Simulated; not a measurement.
# S4Nb2Na2, a composed functional: a self-consistent calculation at fixed positions

Program: an electronic-structure code (development build), plane waves with its own PAW datasets. The cell is a slab in vacuum. It was generated, and needn't be a real material.

## Input

Lengths are in Å, energies in eV and positions fractional. Keys for the starting density, mixing and convergence are left out.

```yaml
crystal:
  lattice:
    - [14.779043, 0.0, 0.0]
    - [0.052793, 3.334877, 0.0]
    - [0.0, 0.0, 18.95755399]
  atoms:
    - { symbol: S, position: [0.142863, 0.432673, 0.44837008] }
    - { symbol: S, position: [0.64334, 0.900729, 0.50142188] }
    - { symbol: S, position: [0.361486, 0.413825, 0.45054421] }
    - { symbol: S, position: [0.863578, 0.889931, 0.49927575] }
    - { symbol: Nb, position: [0.250914, 0.410793, 0.55032632] }
    - { symbol: Nb, position: [0.752102, 0.427772, 0.55162992] }
    - { symbol: Na, position: [0.007303, 0.398178, 0.54500819] }
    - { symbol: Na, position: [0.504277, 0.38711, 0.54995308] }
kpoints:
  mp_grid: { grid: [2, 5, 1], shift: [0.0, 0.0, 0.0] }
magnetization:
  spin_polarized: false
scf:
  occupations: { method: fermi_dirac, width: 0.0309 }
  lower_state_search: "off"
hamiltonian:
  pseudopotentials: { kind: paw }
  xc:
    exchange: { pbe: { weight: 1.0, kappa: 1.227, mu: 0.1072 } }
    correlation: pbesol
efield:
  axis: 3
  dipole_correction: true
basis:
  ecutwfc: 420
```

## Result

- Free energy: -15445.0204 eV per cell, -1930.6275 eV per atom (its zero depends on the PAW datasets)
- Energy extrapolated to zero smearing: -15445.0004 eV per cell
- Valence electrons: 68
- k-points at the start of the run: 6
- Spin: not polarised

Electrons near each atom are the smooth valence density's integral over a sphere (radii in Å: S 1.32, Nb 1.40, Na 1.40). The spheres may overlap, only waves up to 11 Å⁻¹ are summed, and the values aren't ionic charges.

| Atom | Electrons |
|---|---|
| S 1 | 5.04 |
| S 2 | 5.30 |
| S 3 | 5.03 |
| S 4 | 5.26 |
| Nb 5 | 10.99 |
| Nb 6 | 11.16 |
| Na 7 | 8.26 |
| Na 8 | 8.24 |

Long-wave Fourier components of the smooth valence density, as its integral over the cell times exp(-iG·r), in electrons:

| h k l | d, Å | Re | Im |
|---|---|---|---|
| 0 0 1 | 18.958 | -64.1 | 9.40 |
| 1 0 0 | 14.777 | 0.17 | -0.19 |
| 1 0 1 | 11.655 | -3.11 | -0.49 |
| 1 0 -1 | 11.655 | 2.66 | 0.07 |
| 0 0 2 | 9.479 | 53.5 | -17.2 |
| 1 0 2 | 7.979 | 5.47 | 1.76 |
| 1 0 -2 | 7.979 | -4.70 | 0.81 |
| 2 0 0 | 7.389 | -10.5 | -0.62 |
| 2 0 1 | 6.884 | 9.80 | -1.19 |
| 2 0 -1 | 6.884 | 9.34 | 2.34 |
| 0 0 3 | 6.319 | -38.8 | 22.3 |
| 2 0 2 | 5.827 | -7.57 | 2.33 |
| 2 0 -2 | 5.827 | -6.66 | -3.22 |
| 1 0 3 | 5.810 | -6.83 | -3.23 |

This state isn't known to be the ground state.
